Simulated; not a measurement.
# Pd2LaAl3, PBE: a self-consistent calculation at fixed positions

Program: an electronic-structure code (development build), plane waves with its own PAW datasets. The cell is strained, with displaced atoms. It was generated, and needn't be a real material.

## Input

Lengths are in Å, energies in eV and positions fractional. Keys for the starting density, mixing and convergence are left out.

```yaml
crystal:
  lattice:
    - [5.54234, 0.007293, 0.010252]
    - [-2.764854, 4.790418, -0.014679]
    - [0.007867, -0.008464, 4.248815]
  atoms:
    - { symbol: Pd, position: [0.325858, 0.68361, 0.009932] }
    - { symbol: Pd, position: [0.660063, 0.329084, 0.01217] }
    - { symbol: La, position: [0.005789, 0.011226, 0.000105] }
    - { symbol: Al, position: [0.500608, 0.000568, 0.498213] }
    - { symbol: Al, position: [0.502837, 0.507441, 0.490234] }
    - { symbol: Al, position: [0.980217, 0.485995, 0.505923] }
kpoints:
  mp_grid: { grid: [4, 4, 4], shift: [0.0, 0.0, 0.5] }
magnetization:
  spin_polarized: false
scf:
  occupations: { method: fermi_dirac }
  lower_state_search: "off"
hamiltonian:
  pseudopotentials: { kind: paw }
  xc: pbe
basis:
  ecutwfc: 420
```

## Result

- Free energy: -21813.2719 eV per cell, -3635.5453 eV per atom (its zero depends on the PAW datasets)
- Energy extrapolated to zero smearing: -21813.2147 eV per cell
- Valence electrons: 56
- k-points at the start of the run: 32
- Spin: not polarised

Electrons near each atom are the smooth valence density's integral over a sphere (radii in Å: Pd 1.40, La 1.40, Al 1.40). The spheres may overlap, only waves up to 11 Å⁻¹ are summed, and the values aren't ionic charges.

| Atom | Electrons |
|---|---|
| Pd 1 | 17.41 |
| Pd 2 | 17.45 |
| La 3 | 8.21 |
| Al 4 | 2.25 |
| Al 5 | 2.19 |
| Al 6 | 2.22 |

Long-wave Fourier components of the smooth valence density, as the integral over the cell of the density times exp(-iG·r), in electrons:

| h k l | d, Å | Re | Im |
|---|---|---|---|
| 1 0 0 | 4.804 | -9.48 | -0.67 |
| 0 1 0 | 4.794 | -7.77 | -0.05 |
| 1 -1 0 | 4.793 | -11.3 | -1.18 |
| 0 0 1 | 4.249 | 31.0 | -2.06 |
| 1 -1 1 | 3.188 | -8.76 | -0.11 |
| 0 1 -1 | 3.186 | -5.60 | -0.59 |
| 1 0 1 | 3.184 | -6.97 | 0.10 |
| 1 0 -1 | 3.181 | -7.18 | -1.75 |
| 0 1 1 | 3.173 | -5.85 | 0.94 |
| 1 -1 -1 | 3.171 | -8.31 | -1.86 |
| 1 1 0 | 2.772 | 24.7 | -0.37 |
| 2 -1 0 | 2.771 | 24.6 | 2.71 |
| 1 -2 0 | 2.765 | 24.4 | 2.98 |
| 2 0 0 | 2.402 | -6.80 | -0.99 |

This state isn't known to be the ground state.
